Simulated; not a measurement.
# Fe4B2, a composed functional: a self-consistent calculation at fixed positions

Program: an electronic-structure code (development build), plane waves with its own PAW datasets. The cell is a crystal's, with a point defect. It was generated, and needn't be a real material.

## Input

Lengths are in Å, energies in eV and positions fractional. Keys for the starting density, mixing and convergence are left out.

```yaml
crystal:
  lattice:
    - [-2.540619, 2.563451, 2.126858]
    - [2.525868, -2.545571, 2.087616]
    - [2.555185, 2.560138, -2.105355]
  atoms:
    - { symbol: Fe, position: [0.406831, 0.414979, 0.3399], spin: 4.0 }
    - { symbol: B, position: [0.605779, 0.935116, 0.999577] }
    - { symbol: Fe, position: [0.075688, 0.089504, 0.672937], spin: 4.0 }
    - { symbol: Fe, position: [0.918769, 0.556875, 0.984439], spin: 4.0 }
    - { symbol: B, position: [0.971098, 0.478024, 0.458634] }
    - { symbol: Fe, position: [0.506574, 0.971476, 0.492206], spin: 4.0 }
kpoints:
  mp_grid: { grid: [6, 6, 5], shift: [0, 0, 0] }
magnetization:
  spin_polarized: true
scf:
  occupations: { method: fermi_dirac }
hamiltonian:
  pseudopotentials: { kind: paw }
  xc:
    exchange: pbe
    correlation: pbe
    exx: { coeff: 0.233, omega: 0.217 }
basis:
  ecutwfc: 420
```

## Result

- Free energy: -18224.2533 eV per cell, -3037.3756 eV per atom (its zero depends on the PAW datasets)
- Energy extrapolated to zero smearing: -18224.2185 eV per cell
- Valence electrons: 70
- k-points at the start of the run: 92
- Spin: collinear
- Total spin moment of the cell: about 10.0 μB

Electrons near each atom are the smooth valence density's integral over a sphere (radii in Å: Fe 1.40, B 1.15). The spheres may overlap, only waves up to 11 Å⁻¹ are summed, and the values aren't ionic charges. The spin moments are the program's own, from other spheres that don't overlap.

| Atom | Electrons | Spin moment, μB |
|---|---|---|
| Fe 1 | 16.63 | 2.63 |
| B 2 | 2.70 | -0.08 |
| Fe 3 | 16.45 | 2.78 |
| Fe 4 | 16.41 | 2.66 |
| B 5 | 3.27 | -0.21 |
| Fe 6 | 17.63 | 2.24 |

Long-wave Fourier components of the smooth valence density, as its integral over the cell times exp(-iG·r), in electrons:

| h k l | d, Å | Re | Im |
|---|---|---|---|
| 0 0 1 | 3.618 | -12.7 | 0.65 |
| 1 -1 0 | 3.597 | 2.04 | -3.65 |
| 1 0 0 | 3.268 | -0.58 | -4.53 |
| 1 0 -1 | 3.255 | 21.4 | -6.97 |
| 0 1 -1 | 3.241 | -19.5 | -7.35 |
| 0 1 0 | 3.233 | 0.29 | -5.77 |
| 1 -1 1 | 2.562 | -5.85 | -9.41 |
| 1 -1 -1 | 2.540 | -6.83 | -10.4 |
| 1 1 -1 | 2.107 | -17.5 | -0.97 |
| 1 0 1 | 2.018 | 14.2 | 21.8 |
| 2 -1 0 | 2.016 | 6.94 | -19.3 |
| 0 1 -2 | 2.010 | 0.07 | 22.2 |
| 1 0 -2 | 2.008 | -2.51 | 20.5 |
| 2 -1 -1 | 2.007 | -8.53 | -14.4 |

This state isn't known to be the ground state.
